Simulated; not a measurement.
# NaO3Re2, BLYP with spin-orbit coupling: a self-consistent calculation at fixed positions

Program: an electronic-structure code (development build), plane waves with its own PAW datasets. The cell is a known structure type with other elements put in, then strained and with its atoms displaced. It was generated, and needn't be a real material.

## Input

Lengths are in Å, energies in eV and positions fractional. Keys for the starting density, mixing and convergence are left out.

```yaml
crystal:
  lattice:
    - [3.108491, -0.001137, 0.001853]
    - [-1.555231, 2.67301, 0.005322]
    - [0.004731, 0.018417, 8.049366]
  atoms:
    - { symbol: Na, position: [0.01005, 0.977883, 0.496034] }
    - { symbol: O, position: [0.354938, 0.666375, 0.675035] }
    - { symbol: O, position: [0.652316, 0.331341, 0.339022] }
    - { symbol: O, position: [0.014775, 0.005673, 0.00269] }
    - { symbol: Re, position: [0.33825, 0.659302, 0.163148], spin: 2, spin_axis: [0.00059, 0.00229, 1.0] }
    - { symbol: Re, position: [0.670368, 0.349642, 0.834627], spin: 2, spin_axis: [0.00059, 0.00229, 1.0] }
kpoints:
  mp_grid: { grid: [7, 7, 3], shift: [0.0, 0.5, 0.0] }
magnetization:
  noncollinear: true
  spin_orbit: true
scf:
  occupations: { method: fermi_dirac }
hamiltonian:
  pseudopotentials: { kind: paw_fr }
  xc: blyp
basis:
  ecutwfc: 420
```

## Result

- Free energy: -25032.3171 eV per cell, -4172.0529 eV per atom (its zero depends on the PAW datasets)
- Energy extrapolated to zero smearing: -25032.2463 eV per cell
- Valence electrons: 57
- k-points at the start of the run: 147
- Spin: spinor wavefunctions, with every site's spin moment under 0.01 μB

Electrons near each atom are the smooth valence density's integral over a sphere (radii in Å: Na 1.40, O 0.95, Re 1.40). The spheres may overlap, only waves up to 11 Å⁻¹ are summed, and the values aren't ionic charges.

| Atom | Electrons |
|---|---|
| Na 1 | 8.77 |
| O 2 | 5.66 |
| O 3 | 5.64 |
| O 4 | 5.78 |
| Re 5 | 13.51 |
| Re 6 | 13.58 |

Long-wave Fourier components of the smooth valence density, as its integral over the cell times exp(-iG·r), in electrons:

| h k l | d, Å | Re | Im |
|---|---|---|---|
| 0 0 1 | 8.049 | 5.49 | 0.03 |
| 0 0 2 | 4.025 | -2.69 | 0.54 |
| 1 -1 0 | 2.688 | 0.73 | -1.45 |
| 1 0 0 | 2.686 | -1.79 | -0.45 |
| 0 0 3 | 2.683 | -8.66 | -2.10 |
| 0 1 0 | 2.672 | -1.83 | 0.92 |
| 1 0 1 | 2.551 | -8.03 | -0.46 |
| 1 -1 -1 | 2.550 | -7.79 | 1.43 |
| 1 -1 1 | 2.549 | 0.57 | 1.20 |
| 1 0 -1 | 2.546 | 1.02 | -0.03 |
| 0 1 1 | 2.540 | -0.60 | -1.19 |
| 0 1 -1 | 2.533 | -7.81 | 0.10 |
| 1 0 2 | 2.238 | 0.60 | -0.16 |
| 1 -1 -2 | 2.237 | -1.68 | -1.66 |

This state isn't known to be the ground state.
